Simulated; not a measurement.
# Pt2Si2Yb, r2SCAN: a self-consistent calculation at fixed positions

Program: an electronic-structure code (development build), plane waves with its own PAW datasets. The cell is strained, with displaced atoms. It was generated, and needn't be a real material.

## Input

Lengths are in Å, energies in eV and positions fractional. Keys for the starting density, mixing and convergence are left out.

```yaml
crystal:
  lattice:
    - [-0.00256, 4.168091, 0.001482]
    - [4.178034, -0.00256, -0.010967]
    - [2.100918, 2.080984, -5.015074]
  atoms:
    - { symbol: Pt, position: [0.773885, 0.257612, 0.478739] }
    - { symbol: Pt, position: [0.319084, 0.803454, 0.467304] }
    - { symbol: Si, position: [0.436338, 0.311875, 0.256879] }
    - { symbol: Si, position: [0.59411, 0.6264, 0.743165] }
    - { symbol: Yb, position: [0.992896, 0.004195, 0.990517] }
kpoints:
  mp_grid: { grid: [5, 5, 4], shift: [0.5, 0.0, 0.0] }
magnetization:
  spin_polarized: false
scf:
  occupations: { method: fermi_dirac, width: 0.1371 }
  lower_state_search: "off"
hamiltonian:
  pseudopotentials: { kind: paw }
  xc: r2scan
basis:
  ecutwfc: 500
```

## Result

- Free energy: -40160.4004 eV per cell, -8032.0801 eV per atom (its zero depends on the PAW datasets)
- Energy extrapolated to zero smearing: -40160.2652 eV per cell
- Valence electrons: 68
- k-points at the start of the run: 51
- Spin: not polarised

Electrons near each atom are the smooth valence density's integral over a sphere (radii in Å: Pt 1.40, Si 1.40, Yb 1.40). The spheres may overlap, only waves up to 11 Å⁻¹ are summed, and the values aren't ionic charges.

| Atom | Electrons |
|---|---|
| Pt 1 | 17.37 |
| Pt 2 | 17.59 |
| Si 3 | 4.77 |
| Si 4 | 3.80 |
| Yb 5 | 22.01 |

Long-wave Fourier components of the smooth valence density, as its integral over the cell times exp(-iG·r), in electrons:

| h k l | d, Å | Re | Im |
|---|---|---|---|
| 0 0 1 | 5.010 | -9.11 | -3.83 |
| 0 1 1 | 3.863 | 12.8 | 0.09 |
| 1 0 0 | 3.849 | 11.8 | 2.26 |
| 0 1 0 | 3.849 | 20.4 | -1.62 |
| 1 0 1 | 3.848 | 19.7 | 1.77 |
| 1 -1 0 | 2.953 | -3.51 | 2.73 |
| 1 1 1 | 2.949 | -1.57 | 7.99 |
| 0 1 2 | 2.616 | 17.1 | 1.78 |
| 1 0 -1 | 2.607 | 18.6 | -1.77 |
| 1 0 2 | 2.606 | 14.6 | 2.25 |
| 0 1 -1 | 2.602 | 12.8 | 0.16 |
| 1 -1 -1 | 2.548 | 32.9 | -4.82 |
| 1 1 2 | 2.545 | 32.0 | -0.66 |
| 1 -1 1 | 2.539 | 32.1 | 3.44 |

This state isn't known to be the ground state.
